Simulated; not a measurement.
# Na2Eu2As2S8, PBE: a self-consistent calculation at fixed positions

Program: an electronic-structure code (development build), plane waves with its own PAW datasets. The cell matches entry 4328830 of the Crystallography Open Database, at 1.045 times its volume per atom.

## Input

Lengths are in Å, energies in eV and positions fractional. Keys for the starting density, mixing and convergence are left out.

```yaml
crystal:
  lattice:
    - [-10.147625, 0.0, 0.0]
    - [0.0, -5.05529, 3.432289]
    - [0.0, 5.05529, 3.432289]
  atoms:
    - { symbol: Na, position: [0.75, 0.7772, 0.4094] }
    - { symbol: Na, position: [0.25, 0.4094, 0.7772] }
    - { symbol: Eu, position: [0.5, 0.03778, 0.03778] }
    - { symbol: Eu, position: [0.0, 0.03778, 0.03778] }
    - { symbol: As, position: [0.25, 0.78297, 0.34903] }
    - { symbol: As, position: [0.75, 0.34903, 0.78297] }
    - { symbol: S, position: [0.4285, 0.5986, 0.1728] }
    - { symbol: S, position: [0.5715, 0.1728, 0.5986] }
    - { symbol: S, position: [0.0715, 0.5986, 0.1728] }
    - { symbol: S, position: [0.9285, 0.1728, 0.5986] }
    - { symbol: S, position: [0.25, 0.8603, 0.7297] }
    - { symbol: S, position: [0.75, 0.7297, 0.8603] }
    - { symbol: S, position: [0.75, 0.3113, 0.1275] }
    - { symbol: S, position: [0.25, 0.1275, 0.3113] }
kpoints:
  mp_grid: { grid: [2, 3, 3], shift: [0.5, 0.0, 0.0] }
magnetization:
  spin_polarized: false
scf:
  occupations: { method: fermi_dirac }
  lower_state_search: "off"
hamiltonian:
  pseudopotentials: { kind: paw }
  xc: pbe
basis:
  ecutwfc: 420
```

## Result

- Free energy: -37434.1408 eV per cell, -2673.8672 eV per atom (its zero depends on the PAW datasets)
- Energy extrapolated to zero smearing: -37433.2227 eV per cell
- Valence electrons: 130
- k-points at the start of the run: 4
- Spin: not polarised

Electrons near each atom are the smooth valence density's integral over a sphere (radii in Å: Na 1.40, Eu 1.40, As 1.40, S 1.32). The spheres may overlap, only waves up to 11 Å⁻¹ are summed, and the values aren't ionic charges.

| Atom | Electrons |
|---|---|
| Na 1 | 8.25 |
| Na 2 | 8.25 |
| Eu 3 | 14.63 |
| Eu 4 | 14.63 |
| As 5 | 14.55 |
| As 6 | 14.55 |
| S 7 | 5.33 |
| S 8 | 5.33 |
| S 9 | 5.33 |
| S 10 | 5.33 |
| S 11 | 5.37 |
| S 12 | 5.37 |
| S 13 | 5.39 |
| S 14 | 5.39 |

Long-wave Fourier components of the smooth valence density, as its integral over the cell times exp(-iG·r), in electrons:

| h k l | d, Å | Re | Im |
|---|---|---|---|
| 0 0 1 | 5.679 | 17.4 | -3.16 |
| 0 1 0 | 5.679 | 17.4 | -3.16 |
| 2 0 0 | 5.074 | -21.0 | 0.00 |
| 0 1 -1 | 5.055 | -13.3 | 0.00 |
| 1 1 0 | 4.956 | 16.2 | -5.21 |
| 1 -1 0 | 4.956 | -16.2 | -5.21 |
| 1 0 1 | 4.956 | -16.2 | 5.21 |
| 1 0 -1 | 4.956 | 16.2 | 5.21 |
| 1 1 -1 | 4.525 | -0.23 | 0.00 |
| 1 -1 1 | 4.525 | 0.23 | 0.00 |
| 2 0 1 | 3.784 | 26.7 | -12.3 |
| 2 0 -1 | 3.784 | 26.7 | 12.3 |
| 2 1 0 | 3.784 | 26.7 | -12.3 |
| 2 -1 0 | 3.784 | 26.7 | 12.3 |

This state isn't known to be the ground state.
